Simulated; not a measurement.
# Mn2F4, PBE +U: a self-consistent calculation at fixed positions

Program: an electronic-structure code (development build), plane waves with its own PAW datasets. The cell is a known structure type with other elements put in, at an estimated volume. It was generated, and needn't be a real material.

## Input

Lengths are in Å, energies in eV and positions fractional. Keys for the starting density, mixing and convergence are left out.

```yaml
crystal:
  lattice:
    - [5.03868124, 0.0, 0.0]
    - [0.0, 5.03868124, 0.0]
    - [0.0, 0.0, 3.31218556]
  atoms:
    - { symbol: Mn, position: [0.0, 0.0, 0.0], spin: 5.0 }
    - { symbol: Mn, position: [0.5, 0.5, 0.5], spin: -5.0 }
    - { symbol: F, position: [0.304, 0.304, 0.0] }
    - { symbol: F, position: [0.696, 0.696, 0.0] }
    - { symbol: F, position: [0.804, 0.196, 0.5] }
    - { symbol: F, position: [0.196, 0.804, 0.5] }
kpoints:
  mp_grid: { grid: [4, 4, 5], shift: [0.5, 0.5, 0.0] }
magnetization:
  spin_polarized: true
scf:
  occupations: { method: gaussian, width: 0.026 }
hamiltonian:
  pseudopotentials: { kind: paw }
  xc: pbe
  hubbard:
    projectors: all-electron-ortho-atomic
    sites: [{ species: Mn, l: d, u_eff: 4.59 }]
basis:
  ecutwfc: 420
```

## Result

- Free energy: -11033.0433 eV per cell, -1838.8405 eV per atom (its zero depends on the PAW datasets)
- Energy extrapolated to zero smearing: -11033.0433 eV per cell
- Valence electrons: 58
- k-points at the start of the run: 18
- Spin: collinear
- Total spin moment of the cell: about 0.0 μB

Electrons near each atom are the smooth valence density's integral over a sphere (radii in Å: Mn 1.40, F 0.96). The spheres may overlap, only waves up to 11 Å⁻¹ are summed, and the values aren't ionic charges. The spin moments are the program's own, from other spheres that don't overlap.

| Atom | Electrons | Spin moment, μB |
|---|---|---|
| Mn 1 | 13.90 | 4.30 |
| Mn 2 | 13.90 | -4.30 |
| F 3 | 6.72 | -0.02 |
| F 4 | 6.72 | -0.02 |
| F 5 | 6.72 | 0.02 |
| F 6 | 6.72 | 0.02 |

Long-wave Fourier components of the smooth valence density, as its integral over the cell times exp(-iG·r), in electrons:

| h k l | d, Å | Re | Im |
|---|---|---|---|
| 1 1 0 | 3.563 | 24.9 | 0.00 |
| 1 -1 0 | 3.563 | 24.9 | 0.00 |
| 0 1 1 | 2.768 | 12.6 | 0.00 |
| 0 1 -1 | 2.768 | 12.6 | 0.00 |
| 1 0 1 | 2.768 | 12.6 | 0.00 |
| 1 0 -1 | 2.768 | 12.6 | 0.00 |
| 0 2 0 | 2.519 | 3.19 | 0.00 |
| 2 0 0 | 2.519 | 3.19 | 0.00 |
| 1 1 1 | 2.426 | -17.1 | 0.00 |
| 1 1 -1 | 2.426 | -17.1 | 0.00 |
| 1 -1 1 | 2.426 | 17.1 | 0.00 |
| 1 -1 -1 | 2.426 | 17.1 | 0.00 |
| 1 2 0 | 2.253 | 10.7 | 0.00 |
| 1 -2 0 | 2.253 | -10.7 | 0.00 |

This state isn't known to be the ground state.
